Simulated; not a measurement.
# NNiLi, PBE: a self-consistent calculation at fixed positions

Program: an electronic-structure code (development build), plane waves with its own PAW datasets. The cell is a crystal's, with a point defect. It was generated, and needn't be a real material.

## Input

Lengths are in Å, energies in eV and positions fractional. Keys for the starting density, mixing and convergence are left out.

```yaml
crystal:
  lattice:
    - [1.8527, 3.20803, 0.012853]
    - [-1.85658, 3.210271, -0.005796]
    - [0.017568, 0.003838, 3.501142]
  atoms:
    - { symbol: "N", position: [0.697871, 0.681771, 0.996334] }
    - { symbol: Ni, position: [0.671675, 0.640816, 0.502319] }
    - { symbol: Li, position: [0.998221, 0.970874, 0.52598] }
kpoints:
  mp_grid: { grid: [6, 6, 5], shift: [0.0, 0.0, 0.0] }
magnetization:
  spin_polarized: false
scf:
  occupations: { method: gaussian, width: 0.0781 }
  lower_state_search: "off"
hamiltonian:
  pseudopotentials: { kind: paw }
  xc: pbe
basis:
  ecutwfc: 420
```

## Result

- Free energy: -6426.8658 eV per cell, -2142.2886 eV per atom (its zero depends on the PAW datasets)
- Energy extrapolated to zero smearing: -6426.8623 eV per cell
- Valence electrons: 26
- k-points at the start of the run: 92
- Spin: not polarised

Electrons near each atom are the smooth valence density's integral over a sphere (radii in Å: N 1.02, Ni 1.38, Li 1.40). The spheres may overlap, only waves up to 11 Å⁻¹ are summed, and the values aren't ionic charges.

| Atom | Electrons |
|---|---|
| N 1 | 4.78 |
| Ni 2 | 18.48 |
| Li 3 | 3.22 |

Long-wave Fourier components of the smooth valence density, as its integral over the cell times exp(-iG·r), in electrons:

| h k l | d, Å | Re | Im |
|---|---|---|---|
| 0 0 1 | 3.501 | -12.7 | 0.63 |
| 0 1 0 | 3.213 | -8.47 | 14.3 |
| 1 0 0 | 3.210 | -5.85 | 15.6 |
| 1 1 0 | 3.209 | -6.07 | -14.9 |
| 1 0 1 | 2.377 | 2.93 | -7.91 |
| 0 1 -1 | 2.376 | 5.09 | -7.29 |
| 1 1 1 | 2.368 | 1.26 | 9.04 |
| 1 1 -1 | 2.363 | 0.95 | 8.73 |
| 0 1 1 | 2.358 | 4.58 | -7.03 |
| 1 0 -1 | 2.354 | 3.35 | -8.20 |
| 1 -1 0 | 1.855 | 12.7 | -2.29 |
| 1 2 0 | 1.854 | 12.2 | 2.67 |
| 2 1 0 | 1.852 | 12.6 | 0.44 |
| 0 0 2 | 1.750 | 12.1 | -0.67 |

This state isn't known to be the ground state.
